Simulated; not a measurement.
# CrF3K, r2SCAN: a self-consistent calculation at fixed positions

Program: an electronic-structure code (development build), plane waves with its own PAW datasets. The cell is a known structure type with other elements put in, at an estimated volume. It was generated, and needn't be a real material.

## Input

Lengths are in Å, energies in eV and positions fractional. Keys for the starting density, mixing and convergence are left out.

```yaml
crystal:
  lattice:
    - [4.27919623, 0.0, 0.0]
    - [0.0, 4.27919623, 0.0]
    - [0.0, 0.0, 4.27919623]
  atoms:
    - { symbol: Cr, position: [0.0, 0.0, 0.0], spin: 4.0 }
    - { symbol: F, position: [0.5, 0.0, 0.0] }
    - { symbol: F, position: [0.0, 0.5, 0.0] }
    - { symbol: F, position: [0.0, 0.0, 0.5] }
    - { symbol: K, position: [0.5, 0.5, 0.5] }
kpoints:
  mp_grid: { grid: [4, 4, 4], shift: [0.5, 0.5, 0.5] }
magnetization:
  spin_polarized: true
scf:
  occupations: { method: fermi_dirac, width: 0.0139 }
hamiltonian:
  pseudopotentials: { kind: paw }
  xc: r2scan
basis:
  ecutwfc: 500
```

## Result

- Free energy: -7359.9052 eV per cell, -1471.9810 eV per atom (its zero depends on the PAW datasets)
- Energy extrapolated to zero smearing: -7359.9052 eV per cell
- Valence electrons: 44
- k-points at the start of the run: 4
- Spin: collinear
- Total spin moment of the cell: about 4.0 μB

Electrons near each atom are the smooth valence density's integral over a sphere (radii in Å: Cr 1.40, F 0.96, K 1.40). The spheres may overlap, only waves up to 11 Å⁻¹ are summed, and the values aren't ionic charges. The spin moments are the program's own, from other spheres that don't overlap.

| Atom | Electrons | Spin moment, μB |
|---|---|---|
| Cr 1 | 13.05 | 3.33 |
| F 2 | 6.73 | 0.02 |
| F 3 | 6.73 | 0.02 |
| F 4 | 6.73 | 0.02 |
| K 5 | 7.80 | 0.00 |

Long-wave Fourier components of the smooth valence density, as its integral over the cell times exp(-iG·r), in electrons:

| h k l | d, Å | Re | Im |
|---|---|---|---|
| 0 0 1 | 4.279 | 11.0 | 0.00 |
| 0 1 0 | 4.279 | 11.0 | 0.00 |
| 1 0 0 | 4.279 | 11.0 | 0.00 |
| 0 1 1 | 3.026 | 8.92 | 0.00 |
| 0 1 -1 | 3.026 | 8.92 | 0.00 |
| 1 0 1 | 3.026 | 8.92 | 0.00 |
| 1 0 -1 | 3.026 | 8.92 | 0.00 |
| 1 1 0 | 3.026 | 8.92 | 0.00 |
| 1 -1 0 | 3.026 | 8.92 | 0.00 |
| 1 1 1 | 2.471 | -10.5 | 0.00 |
| 1 1 -1 | 2.471 | -10.5 | 0.00 |
| 1 -1 1 | 2.471 | -10.5 | 0.00 |
| 1 -1 -1 | 2.471 | -10.5 | 0.00 |
| 0 0 2 | 2.140 | 23.5 | 0.00 |

This state isn't known to be the ground state.
